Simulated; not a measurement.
# Cu4S8Ta4, PBE: a self-consistent calculation at fixed positions

Program: an electronic-structure code (development build), plane waves with its own PAW datasets. The cell is a slab in vacuum. It was generated, and needn't be a real material.

## Input

Lengths are in Å, energies in eV and positions fractional. Keys for the starting density, mixing and convergence are left out.

```yaml
crystal:
  lattice:
    - [6.067105, 0.0, 0.0]
    - [0.049382, -3.907449, 0.0]
    - [0.0, 0.0, 22.99222]
  atoms:
    - { symbol: Cu, position: [0.403388, 0.381401, 0.497195] }
    - { symbol: Cu, position: [0.919643, 0.828153, 0.257483] }
    - { symbol: Cu, position: [0.136743, 0.32175, 0.205478] }
    - { symbol: Cu, position: [0.576319, 0.88237, 0.556212] }
    - { symbol: S, position: [0.70474, 0.320617, 0.505118] }
    - { symbol: S, position: [0.259949, 0.777098, 0.263651] }
    - { symbol: S, position: [0.752458, 0.367936, 0.218934] }
    - { symbol: S, position: [0.249357, 0.896532, 0.54012] }
    - { symbol: Ta, position: [0.48871, 0.299097, 0.310636] }
    - { symbol: Ta, position: [0.024194, 0.849631, 0.456946] }
    - { symbol: Ta, position: [0.014443, 0.203344, 0.019169] }
    - { symbol: Ta, position: [0.498872, 0.791135, 0.156966] }
    - { symbol: S, position: [0.267904, 0.28766, 0.40575] }
    - { symbol: S, position: [0.778762, 0.817612, 0.350931] }
    - { symbol: S, position: [0.294725, 0.27051, 0.108464] }
    - { symbol: S, position: [0.752955, 0.760342, 0.066294] }
kpoints:
  mp_grid: { grid: [3, 5, 1], shift: [0.0, 0.0, 0.0] }
magnetization:
  spin_polarized: false
scf:
  occupations: { method: fermi_dirac }
  lower_state_search: "off"
hamiltonian:
  pseudopotentials: { kind: paw }
  xc: pbe
basis:
  ecutwfc: 420
```

## Result

- Free energy: -73443.1910 eV per cell, -4590.1994 eV per atom (its zero depends on the PAW datasets)
- Energy extrapolated to zero smearing: -73442.9277 eV per cell
- Valence electrons: 176
- k-points at the start of the run: 8
- Spin: not polarised

Electrons near each atom are the smooth valence density's integral over a sphere (radii in Å: Cu 1.40, S 1.32, Ta 1.40). The spheres may overlap, only waves up to 11 Å⁻¹ are summed, and the values aren't ionic charges.

| Atom | Electrons |
|---|---|
| Cu 1 | 19.44 |
| Cu 2 | 19.01 |
| Cu 3 | 18.59 |
| Cu 4 | 18.83 |
| S 5 | 5.88 |
| S 6 | 5.61 |
| S 7 | 5.47 |
| S 8 | 5.68 |
| Ta 9 | 10.84 |
| Ta 10 | 10.84 |
| Ta 11 | 10.68 |
| Ta 12 | 10.88 |
| S 13 | 5.37 |
| S 14 | 5.26 |
| S 15 | 5.35 |
| S 16 | 5.21 |

Long-wave Fourier components of the smooth valence density, as the integral over the cell of the density times exp(-iG·r), in electrons:

| h k l | d, Å | Re | Im |
|---|---|---|---|
| 0 0 1 | 22.992 | -39.0 | -82.6 |
| 0 0 2 | 11.496 | 12.5 | -22.3 |
| 0 0 3 | 7.664 | -41.2 | 32.0 |
| 1 0 0 | 6.067 | -5.80 | -10.1 |
| 1 0 1 | 5.866 | 22.9 | -13.7 |
| 1 0 -1 | 5.866 | 37.5 | 19.0 |
| 0 0 4 | 5.748 | 55.1 | -11.3 |
| 1 0 2 | 5.365 | -24.3 | 8.46 |
| 1 0 -2 | 5.365 | -21.0 | -14.2 |
| 1 0 3 | 4.757 | 13.4 | 16.3 |
| 1 0 -3 | 4.757 | 27.5 | 19.7 |
| 0 0 5 | 4.598 | -7.71 | -6.96 |
| 1 0 4 | 4.173 | 41.1 | 22.4 |
| 1 0 -4 | 4.173 | -1.72 | -29.5 |

This state isn't known to be the ground state.
